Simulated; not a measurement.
# BiClO4, PBE: a self-consistent calculation at fixed positions

Program: an electronic-structure code (development build), plane waves with its own PAW datasets. The cell is a known structure type with other elements put in, then strained and with its atoms displaced. It was generated, and needn't be a real material.

## Input

Lengths are in Å, energies in eV and positions fractional. Keys for the starting density, mixing and convergence are left out.

```yaml
crystal:
  lattice:
    - [0.022829, 3.886706, 3.811402]
    - [3.546814, -0.010051, 3.844283]
    - [3.444396, 3.817169, 0.092367]
  atoms:
    - { symbol: Bi, position: [0.488485, 0.493273, 0.497159] }
    - { symbol: Cl, position: [0.98856, 0.999434, 0.010487] }
    - { symbol: O, position: [0.141547, 0.133686, 0.120777] }
    - { symbol: O, position: [0.618223, 0.132585, 0.129456] }
    - { symbol: O, position: [0.132016, 0.132623, 0.610611] }
    - { symbol: O, position: [0.126463, 0.600869, 0.129262] }
kpoints:
  mp_grid: { grid: [4, 4, 4], shift: [0.5, 0.0, 0.5] }
magnetization:
  spin_polarized: false
scf:
  occupations: { method: gaussian, width: 0.0275 }
  lower_state_search: "off"
hamiltonian:
  pseudopotentials: { kind: paw }
  xc: pbe
basis:
  ecutwfc: 420
```

## Result

- Free energy: -15731.8168 eV per cell, -2621.9695 eV per atom (its zero depends on the PAW datasets)
- Energy extrapolated to zero smearing: -15731.8150 eV per cell
- Valence electrons: 46
- k-points at the start of the run: 32
- Spin: not polarised

Electrons near each atom are the smooth valence density's integral over a sphere (radii in Å: Bi 1.40, Cl 1.28, O 0.95). The spheres may overlap, only waves up to 11 Å⁻¹ are summed, and the values aren't ionic charges.

| Atom | Electrons |
|---|---|
| Bi 1 | 12.39 |
| Cl 2 | 7.69 |
| O 3 | 5.50 |
| O 4 | 5.65 |
| O 5 | 5.56 |
| O 6 | 5.51 |

Long-wave Fourier components of the smooth valence density, as its integral over the cell times exp(-iG·r), in electrons:

| h k l | d, Å | Re | Im |
|---|---|---|---|
| 0 1 0 | 4.330 | 0.42 | -8.92 |
| 1 1 1 | 4.308 | 0.75 | 6.78 |
| 1 0 0 | 4.269 | 0.81 | -8.52 |
| 0 0 1 | 4.165 | 1.06 | -8.18 |
| 1 0 1 | 3.856 | 12.9 | 0.85 |
| 1 1 0 | 3.780 | 11.7 | 1.41 |
| 0 1 1 | 3.482 | 11.5 | 0.30 |
| 2 1 1 | 2.721 | 9.43 | 2.80 |
| 0 1 -1 | 2.678 | 9.33 | -0.19 |
| 1 -1 0 | 2.613 | 9.00 | 0.45 |
| 1 2 1 | 2.607 | 9.11 | 0.37 |
| 1 1 2 | 2.556 | 8.70 | 0.99 |
| 1 0 -1 | 2.518 | 8.50 | 0.49 |
| 2 0 1 | 2.315 | -9.01 | -5.42 |

This state isn't known to be the ground state.
